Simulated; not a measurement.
# Lu7S2Pd2, PBE with spin-orbit coupling: a self-consistent calculation at fixed positions

Program: an electronic-structure code (development build), plane waves with its own PAW datasets. The cell is a known structure type with other elements put in, at an estimated volume. It was generated, and needn't be a real material.

## Input

Lengths are in Å, energies in eV and positions fractional. Keys for the starting density, mixing and convergence are left out.

```yaml
crystal:
  lattice:
    - [-1.870756, 7.316184, 4.550724]
    - [3.741513, 0.0, 0.0]
    - [1.870756, 7.316184, -4.550724]
  atoms:
    - { symbol: Lu, position: [0.0008, 0.0008, 0.9992] }
    - { symbol: S, position: [0.2673, 0.7673, 0.7327] }
    - { symbol: Lu, position: [0.9094, 0.2657, 0.378] }
    - { symbol: Lu, position: [0.622, 0.2657, 0.0906] }
    - { symbol: Pd, position: [0.696, 0.9325, 0.831] }
    - { symbol: Pd, position: [0.169, 0.9325, 0.304] }
    - { symbol: Lu, position: [0.3102, 0.6267, 0.0568] }
    - { symbol: Lu, position: [0.9432, 0.6267, 0.6898] }
    - { symbol: Lu, position: [0.2868, 0.4172, 0.4524] }
    - { symbol: Lu, position: [0.5476, 0.4172, 0.7132] }
    - { symbol: S, position: [0.6611, 0.6611, 0.3389] }
kpoints:
  mp_grid: { grid: [3, 5, 3], shift: [0.5, 0.5, 0.5] }
magnetization:
  noncollinear: true
  spin_orbit: true
scf:
  occupations: { method: methfessel_paxton, width: 0.0285 }
hamiltonian:
  pseudopotentials: { kind: paw_fr }
  xc: pbe
basis:
  ecutwfc: 420
```

## Result

- Free energy: -119010.8807 eV per cell, -10819.1710 eV per atom (its zero depends on the PAW datasets)
- Energy extrapolated to zero smearing: -119010.8809 eV per cell
- Valence electrons: 223
- k-points at the start of the run: 16
- Spin: spinor wavefunctions, with every site's spin moment under 0.01 μB

Electrons near each atom are the smooth valence density's integral over a sphere (radii in Å: Lu 1.40, S 1.32, Pd 1.40). The spheres may overlap, only waves up to 11 Å⁻¹ are summed, and the values aren't ionic charges.

| Atom | Electrons |
|---|---|
| Lu 1 | 22.74 |
| S 2 | 5.32 |
| Lu 3 | 22.88 |
| Lu 4 | 22.88 |
| Pd 5 | 17.60 |
| Pd 6 | 17.60 |
| Lu 7 | 23.02 |
| Lu 8 | 23.02 |
| Lu 9 | 22.92 |
| Lu 10 | 22.92 |
| S 11 | 5.32 |

Long-wave Fourier components of the smooth valence density, as its integral over the cell times exp(-iG·r), in electrons:

| h k l | d, Å | Re | Im |
|---|---|---|---|
| 0 0 1 | 7.728 | 11.0 | 0.31 |
| 1 0 0 | 7.728 | 11.0 | -0.31 |
| 1 0 1 | 7.316 | -44.3 | 0.00 |
| 1 0 -1 | 4.551 | 13.8 | 21.5 |
| 1 0 2 | 4.299 | 7.73 | -2.98 |
| 2 0 1 | 4.299 | 7.73 | 2.98 |
| 0 0 2 | 3.864 | 4.52 | 0.94 |
| 2 0 0 | 3.864 | 4.52 | -0.94 |
| 2 0 2 | 3.658 | -24.2 | 0.00 |
| 0 1 1 | 3.625 | 8.09 | 0.00 |
| 1 -1 0 | 3.625 | 8.09 | 0.00 |
| 0 1 0 | 3.461 | -21.1 | -12.3 |
| 1 -1 -1 | 3.461 | -21.1 | -12.3 |
| 0 1 2 | 3.128 | 14.0 | 12.2 |

This state isn't known to be the ground state.
